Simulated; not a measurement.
# ErO4Al2Be, r2SCAN: a self-consistent calculation at fixed positions

Program: an electronic-structure code (development build), plane waves with its own PAW datasets. The cell is a known structure type with other elements put in, at an estimated volume. It was generated, and needn't be a real material.

## Input

Lengths are in Å, energies in eV and positions fractional. Keys for the starting density, mixing and convergence are left out.

```yaml
crystal:
  lattice:
    - [3.344387, 0.0, 0.0]
    - [0.0, 3.344387, 0.0]
    - [0.0, 0.0, 7.728666]
  atoms:
    - { symbol: Er, position: [0.0, 0.0, 0.0] }
    - { symbol: O, position: [0.5, 0.0, 0.848] }
    - { symbol: O, position: [0.0, 0.5, 0.848] }
    - { symbol: O, position: [0.5, 0.0, 0.152] }
    - { symbol: O, position: [0.0, 0.5, 0.152] }
    - { symbol: Al, position: [0.5, 0.5, 0.7196] }
    - { symbol: Al, position: [0.5, 0.5, 0.2804] }
    - { symbol: Be, position: [0.0, 0.0, 0.5] }
kpoints:
  mp_grid: { grid: [5, 5, 3], shift: [0.0, 0.0, 0.0] }
magnetization:
  spin_polarized: false
scf:
  occupations: { method: fermi_dirac }
  lower_state_search: standard
hamiltonian:
  pseudopotentials: { kind: paw }
  xc: r2scan
basis:
  ecutwfc: 500
```

## Result

- Free energy: -15547.3083 eV per cell, -1943.4135 eV per atom (its zero depends on the PAW datasets)
- Energy extrapolated to zero smearing: -15547.1995 eV per cell
- Valence electrons: 54
- k-points at the start of the run: 12
- Spin: not polarised

Electrons near each atom are the smooth valence density's integral over a sphere (radii in Å: Er 1.40, O 0.95, Al 1.40, Be 1.31). The spheres may overlap, only waves up to 11 Å⁻¹ are summed, and the values aren't ionic charges.

| Atom | Electrons |
|---|---|
| Er 1 | 21.37 |
| O 2 | 5.94 |
| O 3 | 5.94 |
| O 4 | 5.94 |
| O 5 | 5.94 |
| Al 6 | 2.83 |
| Al 7 | 2.83 |
| Be 8 | 1.32 |

Long-wave Fourier components of the smooth valence density, as its integral over the cell times exp(-iG·r), in electrons:

| h k l | d, Å | Re | Im |
|---|---|---|---|
| 0 0 1 | 7.729 | 31.2 | 0.00 |
| 0 0 2 | 3.864 | 8.96 | 0.00 |
| 0 1 0 | 3.344 | 14.8 | 0.00 |
| 1 0 0 | 3.344 | 14.8 | 0.00 |
| 0 1 1 | 3.069 | 14.5 | 0.00 |
| 0 1 -1 | 3.069 | 14.5 | 0.00 |
| 1 0 1 | 3.069 | 14.5 | 0.00 |
| 1 0 -1 | 3.069 | 14.5 | 0.00 |
| 0 0 3 | 2.576 | -3.24 | 0.00 |
| 0 1 2 | 2.529 | 13.3 | 0.00 |
| 0 1 -2 | 2.529 | 13.3 | 0.00 |
| 1 0 2 | 2.529 | 13.3 | 0.00 |
| 1 0 -2 | 2.529 | 13.3 | 0.00 |
| 1 1 0 | 2.365 | -2.99 | 0.00 |

This state isn't known to be the ground state.
